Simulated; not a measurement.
# Na6O6, a composed functional: a self-consistent calculation at fixed positions

Program: an electronic-structure code (development build), plane waves with its own PAW datasets. The cell matches entry 9008988 of the Crystallography Open Database, at 1.040 times its volume per atom.

## Input

Lengths are in Å, energies in eV and positions fractional. Keys for the starting density, mixing and convergence are left out.

```yaml
crystal:
  lattice:
    - [6.29016407, 0.0, 0.0]
    - [-3.14508203, 5.44744623, 0.0]
    - [0.0, 0.0, 4.51902895]
  atoms:
    - { symbol: Na, position: [0.295, 0.0, 0.0] }
    - { symbol: Na, position: [0.705, 0.705, 0.0] }
    - { symbol: Na, position: [0.0, 0.295, 0.0] }
    - { symbol: Na, position: [0.632, 0.0, 0.5] }
    - { symbol: Na, position: [0.368, 0.368, 0.5] }
    - { symbol: Na, position: [0.0, 0.632, 0.5] }
    - { symbol: O, position: [0.0, 0.0, 0.668] }
    - { symbol: O, position: [0.0, 0.0, 0.332] }
    - { symbol: O, position: [0.33333, 0.66667, 0.168] }
    - { symbol: O, position: [0.33334, 0.66667, 0.832] }
    - { symbol: O, position: [0.66667, 0.33333, 0.168] }
    - { symbol: O, position: [0.66667, 0.33334, 0.832] }
kpoints:
  mp_grid: { grid: [4, 4, 4], shift: [0.0, 0.0, 0.0] }
magnetization:
  spin_polarized: false
scf:
  occupations: { method: fermi_dirac }
  lower_state_search: "off"
hamiltonian:
  pseudopotentials: { kind: paw }
  xc:
    exchange: { pbe: { weight: 1.0, kappa: 0.701, mu: 0.2 } }
    correlation: pbe
basis:
  ecutwfc: 420
```

## Result

- Free energy: -12291.3299 eV per cell, -1024.2775 eV per atom (its zero depends on the PAW datasets)
- Energy extrapolated to zero smearing: -12291.3299 eV per cell
- Valence electrons: 90
- k-points at the start of the run: 12
- Spin: not polarised

Electrons near each atom are the smooth valence density's integral over a sphere (radii in Å: Na 1.40, O 0.95). The spheres may overlap, only waves up to 11 Å⁻¹ are summed, and the values aren't ionic charges.

| Atom | Electrons |
|---|---|
| Na 1 | 8.49 |
| Na 2 | 8.49 |
| Na 3 | 8.49 |
| Na 4 | 8.36 |
| Na 5 | 8.36 |
| Na 6 | 8.36 |
| O 7 | 5.63 |
| O 8 | 5.63 |
| O 9 | 5.62 |
| O 10 | 5.62 |
| O 11 | 5.62 |
| O 12 | 5.62 |

Long-wave Fourier components of the smooth valence density, as its integral over the cell times exp(-iG·r), in electrons:

| h k l | d, Å | Re | Im |
|---|---|---|---|
| 0 1 0 | 5.447 | 0.71 | 0.00 |
| 1 0 0 | 5.447 | 0.71 | 0.00 |
| 1 -1 0 | 5.447 | 0.71 | 0.00 |
| 0 0 1 | 4.519 | 5.30 | 0.00 |
| 0 1 1 | 3.478 | -3.85 | 0.00 |
| 0 1 -1 | 3.478 | -3.85 | 0.00 |
| 1 0 1 | 3.478 | -3.85 | 0.00 |
| 1 0 -1 | 3.478 | -3.85 | 0.00 |
| 1 -1 1 | 3.478 | -3.85 | 0.00 |
| 1 -1 -1 | 3.478 | -3.85 | 0.00 |
| 1 1 0 | 3.145 | 8.00 | 0.10 |
| 1 -2 0 | 3.145 | 8.00 | 0.10 |
| 2 -1 0 | 3.145 | 8.00 | -0.10 |
| 0 2 0 | 2.724 | 0.87 | 0.00 |

This state isn't known to be the ground state.
